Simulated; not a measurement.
# Pt3Ce, r2SCAN: a self-consistent calculation at fixed positions

Program: an electronic-structure code (development build), plane waves with its own PAW datasets. The cell is a known structure type with other elements put in, then strained and with its atoms displaced. It was generated, and needn't be a real material.

## Input

Lengths are in Å, energies in eV and positions fractional. Keys for the starting density, mixing and convergence are left out.

```yaml
crystal:
  lattice:
    - [4.228076, -0.015051, 0.056568]
    - [-0.015051, 4.29565, -0.01722]
    - [0.056568, -0.01722, 4.366338]
  atoms:
    - { symbol: Pt, position: [0.954263, 0.48423, 0.560234] }
    - { symbol: Pt, position: [0.433699, 0.032477, 0.402294] }
    - { symbol: Pt, position: [0.497009, 0.511648, 0.101765] }
    - { symbol: Ce, position: [0.015078, 0.03403, 0.976971] }
kpoints:
  mp_grid: { grid: [4, 4, 4], shift: [0.5, 0.5, 0.5] }
magnetization:
  spin_polarized: false
scf:
  occupations: { method: gaussian, width: 0.0494 }
  lower_state_search: standard
hamiltonian:
  pseudopotentials: { kind: paw }
  xc: r2scan
basis:
  ecutwfc: 500
```

## Result

- Free energy: -44202.4086 eV per cell, -11050.6022 eV per atom (its zero depends on the PAW datasets)
- Energy extrapolated to zero smearing: -44202.4043 eV per cell
- Valence electrons: 66
- k-points at the start of the run: 32
- Spin: not polarised

Electrons near each atom are the smooth valence density's integral over a sphere (radii in Å: Pt 1.40, Ce 1.40). The spheres may overlap, only waves up to 11 Å⁻¹ are summed, and the values aren't ionic charges.

| Atom | Electrons |
|---|---|
| Pt 1 | 16.95 |
| Pt 2 | 17.20 |
| Pt 3 | 17.12 |
| Ce 4 | 9.50 |

Long-wave Fourier components of the smooth valence density, as its integral over the cell times exp(-iG·r), in electrons:

| h k l | d, Å | Re | Im |
|---|---|---|---|
| 0 0 1 | 4.365 | -6.00 | -10.2 |
| 0 1 0 | 4.295 | -7.13 | -4.74 |
| 1 0 0 | 4.227 | -6.13 | -2.65 |
| 1 0 1 | 3.077 | -9.77 | 17.3 |
| 0 1 -1 | 3.074 | -2.73 | 5.72 |
| 0 1 1 | 3.050 | -3.23 | -0.69 |
| 1 -1 0 | 3.023 | -4.21 | -6.89 |
| 1 1 0 | 3.002 | -5.54 | -8.46 |
| 1 0 -1 | 2.997 | -2.09 | -16.6 |
| 1 -1 1 | 2.514 | 22.3 | 2.88 |
| 1 1 1 | 2.489 | 24.6 | 0.47 |
| 1 1 -1 | 2.459 | 24.2 | 6.15 |
| 1 -1 -1 | 2.458 | 25.6 | 10.5 |
| 0 0 2 | 2.183 | 11.8 | -4.67 |

This state isn't known to be the ground state.
